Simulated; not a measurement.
# Li2Se, a composed functional: a self-consistent calculation at fixed positions

Program: an electronic-structure code (development build), plane waves with its own PAW datasets. The cell is strained, with displaced atoms. It was generated, and needn't be a real material.

## Input

Lengths are in Å, energies in eV and positions fractional. Keys for the starting density, mixing and convergence are left out.

```yaml
crystal:
  lattice:
    - [0.227688, 3.157077, 3.08475]
    - [3.021407, 0.226203, 3.086235]
    - [3.037903, 3.175059, 0.209706]
  atoms:
    - { symbol: Li, position: [0.275164, 0.271814, 0.192949] }
    - { symbol: Li, position: [0.760584, 0.778683, 0.7594] }
    - { symbol: Se, position: [0.051837, 0.98472, 0.940411] }
kpoints:
  mp_grid: { grid: [3, 3, 3], shift: [0, 0, 0] }
magnetization:
  spin_polarized: false
scf:
  occupations: { method: fermi_dirac }
hamiltonian:
  pseudopotentials: { kind: paw }
  xc:
    exchange: pbe
    correlation: pbe
    exx: [{ coeff: 0.22, omega: 0.482 }, { coeff: 0.069 }]
basis:
  ecutwfc: 420
```

## Result

The hybrid ran on the mesh above. Its free energy and density were then corrected to a 5×5×5 mesh, by adding the change that a PBE run showed between the two meshes.

- Free energy: -5883.6052 eV per cell, -1961.2017 eV per atom (its zero depends on the PAW datasets)
- Valence electrons: 22
- k-points at the start of the run: 14
- Spin: not polarised

Electrons near each atom are the smooth valence density's integral over a sphere (radii in Å: Li 1.40, Se 1.40). The spheres may overlap, only waves up to 11 Å⁻¹ are summed, and the values aren't ionic charges.

| Atom | Electrons |
|---|---|
| Li 1 | 2.85 |
| Li 2 | 2.80 |
| Se 3 | 15.17 |

Long-wave Fourier components of the smooth valence density, as its integral over the cell times exp(-iG·r), in electrons:

| h k l | d, Å | Re | Im |
|---|---|---|---|
| 1 1 1 | 3.698 | 11.6 | 1.90 |
| 0 0 1 | 3.369 | 11.8 | 4.43 |
| 0 1 0 | 3.350 | 11.8 | 1.13 |
| 1 0 0 | 3.337 | 10.9 | -3.74 |
| 1 0 1 | 3.040 | 7.38 | 0.40 |
| 1 1 0 | 2.970 | 7.05 | -1.49 |
| 0 1 1 | 2.904 | 5.99 | 4.90 |
| 2 1 1 | 2.197 | 11.3 | -2.23 |
| 1 1 2 | 2.187 | 10.2 | 4.26 |
| 1 2 1 | 2.150 | 11.0 | 1.13 |
| 0 1 -1 | 2.059 | 10.5 | -3.08 |
| 1 -1 0 | 2.022 | 10.1 | -3.05 |
| 1 0 -1 | 2.010 | 8.74 | -5.74 |
| 2 1 2 | 1.912 | 8.20 | 1.31 |

This state isn't known to be the ground state.
